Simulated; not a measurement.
# As2Mn2K2, PBEsol: a self-consistent calculation at fixed positions

Program: an electronic-structure code (development build), plane waves with its own PAW datasets. The cell is a known structure type with other elements put in, at an estimated volume. It was generated, and needn't be a real material.

## Input

Lengths are in Å, energies in eV and positions fractional. Keys for the starting density, mixing and convergence are left out.

```yaml
crystal:
  lattice:
    - [4.642556, 0.0, 0.0]
    - [0.0, 4.642556, 0.0]
    - [0.0, 0.0, 7.811547]
  atoms:
    - { symbol: As, position: [0.0, 0.5, 0.213] }
    - { symbol: As, position: [0.5, 0.0, 0.787] }
    - { symbol: Mn, position: [0.0, 0.0, 0.0] }
    - { symbol: Mn, position: [0.5, 0.5, 0.0] }
    - { symbol: K, position: [0.0, 0.5, 0.64] }
    - { symbol: K, position: [0.5, 0.0, 0.36] }
kpoints:
  mp_grid: { grid: [4, 4, 3], shift: [0.0, 0.0, 0.0] }
magnetization:
  spin_polarized: false
scf:
  occupations: { method: fermi_dirac }
  lower_state_search: "off"
hamiltonian:
  pseudopotentials: { kind: paw }
  xc: pbesol
basis:
  ecutwfc: 420
```

## Result

- Free energy: -20391.9008 eV per cell, -3398.6501 eV per atom (its zero depends on the PAW datasets)
- Energy extrapolated to zero smearing: -20391.6980 eV per cell
- Valence electrons: 78
- k-points at the start of the run: 12
- Spin: not polarised

Electrons near each atom are the smooth valence density's integral over a sphere (radii in Å: As 1.40, Mn 1.40, K 1.40). The spheres may overlap, only waves up to 11 Å⁻¹ are summed, and the values aren't ionic charges.

| Atom | Electrons |
|---|---|
| As 1 | 13.84 |
| As 2 | 13.84 |
| Mn 3 | 13.88 |
| Mn 4 | 13.88 |
| K 5 | 7.83 |
| K 6 | 7.83 |

Long-wave Fourier components of the smooth valence density, as its integral over the cell times exp(-iG·r), in electrons:

| h k l | d, Å | Re | Im |
|---|---|---|---|
| 0 0 1 | 7.811 | 24.6 | 0.00 |
| 0 1 1 | 3.991 | 0.00 | 13.4 |
| 0 1 -1 | 3.991 | 0.00 | -13.4 |
| 1 0 1 | 3.991 | 0.00 | -13.4 |
| 1 0 -1 | 3.991 | 0.00 | 13.4 |
| 0 0 2 | 3.906 | 0.31 | 0.00 |
| 1 1 0 | 3.283 | -10.4 | 0.00 |
| 1 -1 0 | 3.283 | -10.4 | 0.00 |
| 1 1 1 | 3.026 | 22.7 | 0.00 |
| 1 1 -1 | 3.026 | 22.7 | 0.00 |
| 1 -1 1 | 3.026 | 22.7 | 0.00 |
| 1 -1 -1 | 3.026 | 22.7 | 0.00 |
| 0 1 2 | 2.989 | 0.00 | 18.7 |
| 0 1 -2 | 2.989 | 0.00 | -18.7 |

This state isn't known to be the ground state.
